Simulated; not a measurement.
# Au2In4, a composed functional: a self-consistent calculation at fixed positions

Program: an electronic-structure code (development build), plane waves with its own PAW datasets. The cell is strained, with displaced atoms. It was generated, and needn't be a real material.

## Input

Lengths are in Å, energies in eV and positions fractional. Keys for the starting density, mixing and convergence are left out.

```yaml
crystal:
  lattice:
    - [-3.168983, 6.612935, 3.294427]
    - [3.242485, 0.00601, 3.35591]
    - [3.174352, 3.27208, 0.074143]
  atoms:
    - { symbol: Au, position: [0.996737, 0.995203, 0.006967] }
    - { symbol: Au, position: [0.488758, 0.490041, 0.02197] }
    - { symbol: In, position: [0.117087, 0.381318, 0.256162] }
    - { symbol: In, position: [0.608662, 0.879919, 0.246214] }
    - { symbol: In, position: [0.37643, 0.088886, 0.773767] }
    - { symbol: In, position: [0.868946, 0.618177, 0.776687] }
kpoints:
  mp_grid: { grid: [1, 3, 3], shift: [0, 0, 0] }
magnetization:
  spin_polarized: false
scf:
  occupations: { method: gaussian, width: 0.0849 }
hamiltonian:
  pseudopotentials: { kind: paw }
  xc:
    exchange: pbe
    correlation: pbe
    exx: { coeff: 0.177, omega: 0.282 }
basis:
  ecutwfc: 420
```

## Result

The hybrid ran on the mesh above. Its free energy and density were then corrected to a 3×5×5 mesh, by adding the change that a PBE run showed between the two meshes.

- Free energy: -48706.5415 eV per cell, -8117.7569 eV per atom (its zero depends on the PAW datasets)
- Valence electrons: 90
- k-points at the start of the run: 5
- Spin: not polarised

Electrons near each atom are the smooth valence density's integral over a sphere (radii in Å: Au 1.40, In 1.40). The spheres may overlap, only waves up to 11 Å⁻¹ are summed, and the values aren't ionic charges.

| Atom | Electrons |
|---|---|
| Au 1 | 17.99 |
| Au 2 | 18.03 |
| In 3 | 11.46 |
| In 4 | 11.46 |
| In 5 | 11.48 |
| In 6 | 11.44 |

Long-wave Fourier components of the smooth valence density, as its integral over the cell times exp(-iG·r), in electrons:

| h k l | d, Å | Re | Im |
|---|---|---|---|
| 1 0 0 | 7.501 | -0.75 | -0.96 |
| 0 1 0 | 3.993 | 0.99 | 0.95 |
| 1 0 1 | 3.918 | -0.98 | 1.16 |
| 0 1 1 | 3.896 | -0.75 | 2.65 |
| 1 1 1 | 3.808 | 27.1 | 0.04 |
| 1 -1 0 | 3.800 | 23.7 | 0.11 |
| 2 0 0 | 3.751 | 29.7 | 2.72 |
| 0 0 1 | 3.694 | 29.9 | -2.70 |
| 1 1 0 | 3.302 | -7.17 | -0.76 |
| 2 0 1 | 3.287 | -6.87 | -0.24 |
| 1 -1 -1 | 3.189 | -6.95 | -0.26 |
| 2 1 1 | 3.049 | 0.49 | -1.88 |
| 2 -1 0 | 2.997 | 2.27 | 0.10 |
| 1 0 -1 | 2.924 | 0.44 | -1.21 |

This state isn't known to be the ground state.
